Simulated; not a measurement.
# In2N6Si2, PBE: a self-consistent calculation at fixed positions

Program: an electronic-structure code (development build), plane waves with its own PAW datasets. The cell is a known structure type with other elements put in, then strained and with its atoms displaced. It was generated, and needn't be a real material.

## Input

Lengths are in Å, energies in eV and positions fractional. Keys for the starting density, mixing and convergence are left out.

```yaml
crystal:
  lattice:
    - [2.690609, 4.623956, -0.125943]
    - [-2.535114, 4.53418, -0.018975]
    - [-2.701109, 1.392169, 5.717828]
  atoms:
    - { symbol: In, position: [0.021051, 0.940778, 0.031761] }
    - { symbol: In, position: [0.464703, 0.027234, 0.492114] }
    - { symbol: "N", position: [0.96219, 0.771593, 0.767138] }
    - { symbol: "N", position: [0.218758, 0.232276, 0.741945] }
    - { symbol: "N", position: [0.533459, 0.503618, 0.7499] }
    - { symbol: "N", position: [0.039427, 0.199728, 0.26595] }
    - { symbol: "N", position: [0.801488, 0.77705, 0.221005] }
    - { symbol: "N", position: [0.45694, 0.505244, 0.256319] }
    - { symbol: Si, position: [0.25635, 0.506636, 0.736893] }
    - { symbol: Si, position: [0.723125, 0.5349, 0.234454] }
kpoints:
  mp_grid: { grid: [4, 5, 3], shift: [0.5, 0.5, 0.0] }
magnetization:
  spin_polarized: false
scf:
  occupations: { method: fermi_dirac }
  lower_state_search: "off"
hamiltonian:
  pseudopotentials: { kind: paw }
  xc: pbe
basis:
  ecutwfc: 420
```

## Result

- Free energy: -14761.0020 eV per cell, -1476.1002 eV per atom (its zero depends on the PAW datasets)
- Energy extrapolated to zero smearing: -14760.8645 eV per cell
- Valence electrons: 64
- k-points at the start of the run: 30
- Spin: not polarised

Electrons near each atom are the smooth valence density's integral over a sphere (radii in Å: In 1.40, N 1.02, Si 1.40). The spheres may overlap, only waves up to 11 Å⁻¹ are summed, and the values aren't ionic charges.

| Atom | Electrons |
|---|---|
| In 1 | 11.62 |
| In 2 | 11.30 |
| N 3 | 4.89 |
| N 4 | 4.91 |
| N 5 | 4.99 |
| N 6 | 4.87 |
| N 7 | 5.10 |
| N 8 | 5.09 |
| Si 9 | 7.11 |
| Si 10 | 6.85 |

Long-wave Fourier components of the smooth valence density, as its integral over the cell times exp(-iG·r), in electrons:

| h k l | d, Å | Re | Im |
|---|---|---|---|
| 0 0 1 | 5.683 | 0.30 | -2.55 |
| 1 1 0 | 4.453 | 0.20 | 2.56 |
| 1 0 0 | 4.387 | 1.86 | -3.83 |
| 0 1 1 | 4.345 | 0.70 | 3.65 |
| 1 0 -1 | 4.137 | 11.1 | 4.04 |
| 1 1 1 | 3.981 | 10.9 | 1.42 |
| 0 1 0 | 3.929 | 8.61 | 2.56 |
| 1 1 -1 | 3.167 | 19.2 | 4.99 |
| 0 1 2 | 3.115 | 23.2 | -1.05 |
| 1 0 1 | 3.051 | 20.4 | 0.40 |
| 0 0 2 | 2.841 | -7.55 | -2.32 |
| 1 0 -2 | 2.808 | -2.27 | 0.88 |
| 1 1 2 | 2.695 | -0.21 | -1.08 |
| 0 1 -1 | 2.687 | -1.09 | 7.28 |

This state isn't known to be the ground state.
